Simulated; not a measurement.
# UO2F2, a composed functional: a self-consistent calculation at fixed positions

Program: an electronic-structure code (development build), plane waves with its own PAW datasets. The cell matches entry 9009152 of the Crystallography Open Database, at 1.000 times its volume per atom.

## Input

Lengths are in Å, energies in eV and positions fractional. Keys for the starting density, mixing and convergence are left out.

```yaml
crystal:
  lattice:
    - [2.103, 1.21417, 5.23067]
    - [-2.103, 1.21417, 5.23067]
    - [0.0, -2.42834, 5.23067]
  atoms:
    - { symbol: U, position: [0.0, 0.0, 0.0], spin: 2.0 }
    - { symbol: O, position: [0.122, 0.122, 0.122] }
    - { symbol: O, position: [0.878, 0.878, 0.878] }
    - { symbol: F, position: [0.294, 0.294, 0.294] }
    - { symbol: F, position: [0.706, 0.706, 0.706] }
kpoints:
  mp_grid: { grid: [3, 3, 3], shift: [0, 0, 0] }
magnetization:
  spin_polarized: true
scf:
  occupations: { method: fermi_dirac }
hamiltonian:
  pseudopotentials: { kind: paw }
  xc: { preset: r2scan0, exx: 0.218 }
basis:
  ecutwfc: 500
```

## Result

The hybrid ran on the mesh above. Its free energy and density were then corrected to a 5×5×5 mesh, by adding the change that an r2SCAN run showed between the two meshes.

- Free energy: -16853.8129 eV per cell, -3370.7626 eV per atom (its zero depends on the PAW datasets)
- Valence electrons: 40
- k-points at the start of the run: 6
- Spin: collinear, with every site's spin moment under 0.01 μB

Electrons near each atom are the smooth valence density's integral over a sphere (radii in Å: U 1.40, O 0.95, F 0.96). The spheres may overlap, only waves up to 11 Å⁻¹ are summed, and the values aren't ionic charges.

| Atom | Electrons |
|---|---|
| U 1 | 11.16 |
| O 2 | 5.64 |
| O 3 | 5.64 |
| F 4 | 6.75 |
| F 5 | 6.75 |

Long-wave Fourier components of the smooth valence density, as the integral over the cell of the density times exp(-iG·r), in electrons:

| h k l | d, Å | Re | Im |
|---|---|---|---|
| 1 1 1 | 5.231 | 11.6 | 0.00 |
| 1 0 0 | 3.548 | 10.6 | 0.00 |
| 0 0 1 | 3.548 | 10.6 | 0.00 |
| 0 1 0 | 3.548 | 10.6 | 0.00 |
| 1 0 1 | 3.304 | -3.27 | 0.00 |
| 0 1 1 | 3.304 | -3.27 | 0.00 |
| 1 1 0 | 3.304 | -3.27 | 0.00 |
| 2 1 1 | 2.669 | 0.74 | 0.00 |
| 1 1 2 | 2.669 | 0.74 | 0.00 |
| 1 2 1 | 2.669 | 0.74 | 0.00 |
| 2 2 2 | 2.615 | 3.77 | 0.00 |
| 2 1 2 | 2.378 | -11.9 | 0.00 |
| 1 2 2 | 2.378 | -11.9 | 0.00 |
| 2 2 1 | 2.378 | -11.9 | 0.00 |

This state isn't known to be the ground state. An open f shell has many self-consistent states, and a run often ends in a higher one.
